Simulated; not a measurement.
# Sc2Co4, PBE: a self-consistent calculation at fixed positions

Program: an electronic-structure code (development build), plane waves with its own PAW datasets. The cell is a known structure type with other elements put in, at an estimated volume. It was generated, and needn't be a real material.

## Input

Lengths are in Å, energies in eV and positions fractional. Keys for the starting density, mixing and convergence are left out.

```yaml
crystal:
  lattice:
    - [0.0, 3.772182, 3.772182]
    - [3.772182, 0.0, 3.772182]
    - [3.772182, 3.772182, 0.0]
  atoms:
    - { symbol: Sc, position: [0.0, 0.0, 0.0] }
    - { symbol: Sc, position: [0.25, 0.25, 0.25] }
    - { symbol: Co, position: [0.625, 0.625, 0.625] }
    - { symbol: Co, position: [0.125, 0.625, 0.625] }
    - { symbol: Co, position: [0.625, 0.625, 0.125] }
    - { symbol: Co, position: [0.625, 0.125, 0.625] }
kpoints:
  mp_grid: { grid: [4, 4, 4], shift: [0.0, 0.0, 0.0] }
magnetization:
  spin_polarized: false
scf:
  occupations: { method: gaussian, width: 0.1291 }
  lower_state_search: "off"
hamiltonian:
  pseudopotentials: { kind: paw }
  xc: pbe
basis:
  ecutwfc: 420
```

## Result

- Free energy: -24775.5053 eV per cell, -4129.2509 eV per atom (its zero depends on the PAW datasets)
- Energy extrapolated to zero smearing: -24775.4563 eV per cell
- Valence electrons: 90
- k-points at the start of the run: 8
- Spin: not polarised

Electrons near each atom are the smooth valence density's integral over a sphere (radii in Å: Sc 1.40, Co 1.39). The spheres may overlap, only waves up to 11 Å⁻¹ are summed, and the values aren't ionic charges.

| Atom | Electrons |
|---|---|
| Sc 1 | 9.46 |
| Sc 2 | 9.46 |
| Co 3 | 16.37 |
| Co 4 | 16.37 |
| Co 5 | 16.37 |
| Co 6 | 16.37 |

Long-wave Fourier components of the smooth valence density, as its integral over the cell times exp(-iG·r), in electrons:

| h k l | d, Å | Re | Im |
|---|---|---|---|
| 0 1 0 | 4.356 | -12.6 | 12.6 |
| 1 0 0 | 4.356 | -12.6 | 12.6 |
| 1 1 1 | 4.356 | -12.6 | -12.6 |
| 0 0 1 | 4.356 | -12.6 | 12.6 |
| 1 1 2 | 2.667 | 11.2 | 0.00 |
| 1 2 1 | 2.667 | 11.2 | 0.00 |
| 1 -1 0 | 2.667 | 11.2 | 0.00 |
| 2 1 1 | 2.667 | 11.2 | 0.00 |
| 0 1 -1 | 2.667 | 11.2 | 0.00 |
| 1 0 -1 | 2.667 | 11.2 | 0.00 |
| 0 2 1 | 2.275 | 19.7 | 19.7 |
| 1 2 2 | 2.275 | 19.7 | -19.7 |
| 2 0 1 | 2.275 | 19.7 | 19.7 |
| 2 1 2 | 2.275 | 19.7 | -19.7 |

This state isn't known to be the ground state.
